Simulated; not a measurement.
# PrAs, PBE: a self-consistent calculation at fixed positions

Program: an electronic-structure code (development build), plane waves with its own PAW datasets. The cell is a known structure type with other elements put in, then strained and with its atoms displaced. It was generated, and needn't be a real material.

## Input

Lengths are in Å, energies in eV and positions fractional. Keys for the starting density, mixing and convergence are left out.

```yaml
crystal:
  lattice:
    - [-0.010721, 2.905684, 3.004718]
    - [2.920959, 0.062707, 2.931291]
    - [2.930225, 2.841523, 0.05344]
  atoms:
    - { symbol: Pr, position: [0.003127, 0.978344, 0.03028] }
    - { symbol: As, position: [0.5059, 0.480263, 0.517639] }
kpoints:
  mp_grid: { grid: [5, 6, 5], shift: [0.0, 0.0, 0.5] }
magnetization:
  spin_polarized: false
scf:
  occupations: { method: fermi_dirac }
  lower_state_search: "off"
hamiltonian:
  pseudopotentials: { kind: paw }
  xc: pbe
basis:
  ecutwfc: 420
```

## Result

- Free energy: -11793.0403 eV per cell, -5896.5202 eV per atom (its zero depends on the PAW datasets)
- Energy extrapolated to zero smearing: -11792.8387 eV per cell
- Valence electrons: 28
- k-points at the start of the run: 76
- Spin: not polarised

Electrons near each atom are the smooth valence density's integral over a sphere (radii in Å: Pr 1.40, As 1.40). The spheres may overlap, only waves up to 11 Å⁻¹ are summed, and the values aren't ionic charges.

| Atom | Electrons |
|---|---|
| Pr 1 | 10.47 |
| As 2 | 14.29 |

Long-wave Fourier components of the smooth valence density, as its integral over the cell times exp(-iG·r), in electrons:

| h k l | d, Å | Re | Im |
|---|---|---|---|
| 1 0 0 | 3.410 | -4.37 | 0.28 |
| 1 1 1 | 3.394 | -4.40 | -0.23 |
| 0 0 1 | 3.310 | -4.47 | -0.01 |
| 0 1 0 | 3.296 | -4.40 | -0.47 |
| 1 1 0 | 2.939 | 15.3 | 1.49 |
| 0 1 1 | 2.931 | 15.3 | -0.16 |
| 1 0 1 | 2.840 | 14.6 | -2.49 |
| 2 1 1 | 2.089 | 10.1 | -0.70 |
| 1 0 -1 | 2.082 | 10.1 | 1.00 |
| 1 2 1 | 2.068 | 9.98 | 0.90 |
| 1 -1 0 | 2.040 | 9.67 | -1.56 |
| 1 1 2 | 2.039 | 9.64 | -1.63 |
| 0 1 -1 | 1.999 | 9.18 | 2.42 |
| 2 1 0 | 1.792 | -4.65 | -0.15 |

This state isn't known to be the ground state.
